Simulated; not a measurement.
# Bi4Cu4S8, PBE: a self-consistent calculation at fixed positions

Program: an electronic-structure code (development build), plane waves with its own PAW datasets. The cell is strained, with displaced atoms. It was generated, and needn't be a real material.

## Input

Lengths are in Å, energies in eV and positions fractional. Keys for the starting density, mixing and convergence are left out.

```yaml
crystal:
  lattice:
    - [6.290967, 0.008853, -0.004135]
    - [0.005622, 3.987788, 0.022476]
    - [-0.009798, 0.083849, 15.015714]
  atoms:
    - { symbol: Bi, position: [0.222333, 0.257037, 0.06965] }
    - { symbol: Bi, position: [0.243417, 0.812638, 0.567117] }
    - { symbol: Bi, position: [0.72402, 0.285296, 0.451442] }
    - { symbol: Bi, position: [0.76151, 0.710706, 0.942341] }
    - { symbol: Cu, position: [0.285634, 0.222039, 0.836179] }
    - { symbol: Cu, position: [0.250041, 0.766562, 0.330901] }
    - { symbol: Cu, position: [0.772047, 0.202767, 0.674168] }
    - { symbol: Cu, position: [0.70279, 0.798531, 0.165046] }
    - { symbol: S, position: [0.865746, 0.28579, 0.830689] }
    - { symbol: S, position: [0.643612, 0.724238, 0.321971] }
    - { symbol: S, position: [0.370895, 0.243209, 0.672945] }
    - { symbol: S, position: [0.136808, 0.744298, 0.175815] }
    - { symbol: S, position: [0.627589, 0.277852, 0.099481] }
    - { symbol: S, position: [0.881769, 0.720679, 0.59586] }
    - { symbol: S, position: [0.161373, 0.258718, 0.400534] }
    - { symbol: S, position: [0.347708, 0.789461, 0.907818] }
kpoints:
  mp_grid: { grid: [3, 5, 2], shift: [0.5, 0.0, 0.0] }
magnetization:
  spin_polarized: false
scf:
  occupations: { method: fermi_dirac }
  lower_state_search: "off"
hamiltonian:
  pseudopotentials: { kind: paw }
  xc: pbe
basis:
  ecutwfc: 420
```

## Result

- Free energy: -83306.0481 eV per cell, -5206.6280 eV per atom (its zero depends on the PAW datasets)
- Energy extrapolated to zero smearing: -83306.0314 eV per cell
- Valence electrons: 184
- k-points at the start of the run: 16
- Spin: not polarised

Electrons near each atom are the smooth valence density's integral over a sphere (radii in Å: Bi 1.40, Cu 1.40, S 1.32). The spheres may overlap, only waves up to 11 Å⁻¹ are summed, and the values aren't ionic charges.

| Atom | Electrons |
|---|---|
| Bi 1 | 12.72 |
| Bi 2 | 12.84 |
| Bi 3 | 12.59 |
| Bi 4 | 12.70 |
| Cu 5 | 18.57 |
| Cu 6 | 18.50 |
| Cu 7 | 18.34 |
| Cu 8 | 18.54 |
| S 9 | 5.30 |
| S 10 | 5.23 |
| S 11 | 5.33 |
| S 12 | 5.30 |
| S 13 | 5.39 |
| S 14 | 5.46 |
| S 15 | 5.27 |
| S 16 | 5.44 |

Long-wave Fourier components of the smooth valence density, as the integral over the cell of the density times exp(-iG·r), in electrons:

| h k l | d, Å | Re | Im |
|---|---|---|---|
| 0 0 1 | 15.015 | 1.37 | 0.25 |
| 0 0 2 | 7.508 | -4.24 | -2.85 |
| 1 0 0 | 6.291 | -5.14 | -1.69 |
| 1 0 -1 | 5.805 | -3.44 | -3.43 |
| 1 0 1 | 5.800 | -8.22 | 4.80 |
| 0 0 3 | 5.005 | -2.03 | 0.87 |
| 1 0 -2 | 4.825 | -24.5 | 4.22 |
| 1 0 2 | 4.819 | 31.6 | -1.58 |
| 0 1 0 | 3.988 | 10.8 | -0.74 |
| 1 0 -3 | 3.919 | 1.71 | -2.80 |
| 1 0 3 | 3.914 | 7.86 | 0.18 |
| 0 1 1 | 3.865 | 42.4 | 3.06 |
| 0 1 -1 | 3.843 | -47.0 | -3.28 |
| 0 0 4 | 3.754 | -43.5 | 0.86 |

This state isn't known to be the ground state.
